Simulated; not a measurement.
# LaS2Rb, r2SCAN: a self-consistent calculation at fixed positions

Program: an electronic-structure code (development build), plane waves with its own PAW datasets. The cell is a known structure type with other elements put in, then strained and with its atoms displaced. It was generated, and needn't be a real material.

## Input

Lengths are in Å, energies in eV and positions fractional. Keys for the starting density, mixing and convergence are left out.

```yaml
crystal:
  lattice:
    - [2.119625, 3.634683, 0.015514]
    - [-2.13664, 3.644506, -0.005131]
    - [-2.092791, 1.229191, 7.774142]
  atoms:
    - { symbol: La, position: [0.466072, 0.083587, 0.498534] }
    - { symbol: S, position: [0.18612, 0.501783, 0.687986] }
    - { symbol: S, position: [0.825079, 0.412753, 0.303857] }
    - { symbol: Rb, position: [0.92223, 0.11856, 0.000462] }
kpoints:
  mp_grid: { grid: [5, 5, 3], shift: [0.5, 0.5, 0.5] }
magnetization:
  spin_polarized: false
scf:
  occupations: { method: gaussian, width: 0.0943 }
  lower_state_search: "off"
hamiltonian:
  pseudopotentials: { kind: paw }
  xc: r2scan
basis:
  ecutwfc: 500
```

## Result

- Free energy: -11362.0792 eV per cell, -2840.5198 eV per atom (its zero depends on the PAW datasets)
- Energy extrapolated to zero smearing: -11362.0792 eV per cell
- Valence electrons: 32
- k-points at the start of the run: 38
- Spin: not polarised

Electrons near each atom are the smooth valence density's integral over a sphere (radii in Å: La 1.40, S 1.32, Rb 1.40). The spheres may overlap, only waves up to 11 Å⁻¹ are summed, and the values aren't ionic charges.

| Atom | Electrons |
|---|---|
| La 1 | 8.31 |
| S 2 | 5.48 |
| S 3 | 5.45 |
| Rb 4 | 7.49 |

Long-wave Fourier components of the smooth valence density, as its integral over the cell times exp(-iG·r), in electrons:

| h k l | d, Å | Re | Im |
|---|---|---|---|
| 0 0 1 | 7.782 | -5.32 | -0.22 |
| 0 0 2 | 3.891 | 5.37 | -0.21 |
| 0 1 1 | 3.633 | -0.18 | -0.70 |
| 1 0 0 | 3.628 | 2.49 | 1.20 |
| 1 1 0 | 3.595 | -1.10 | 0.07 |
| 0 1 0 | 3.518 | 1.68 | -7.77 |
| 1 0 -1 | 3.488 | 2.49 | 3.81 |
| 1 1 1 | 3.477 | 3.87 | -4.29 |
| 1 0 1 | 3.119 | 12.1 | 2.94 |
| 0 1 2 | 3.104 | 11.8 | -3.35 |
| 1 1 -1 | 3.084 | 13.7 | -1.24 |
| 0 1 -1 | 2.901 | 2.63 | 0.03 |
| 1 1 2 | 2.875 | 3.94 | 1.18 |
| 1 0 -2 | 2.870 | 1.29 | 1.00 |

This state isn't known to be the ground state.
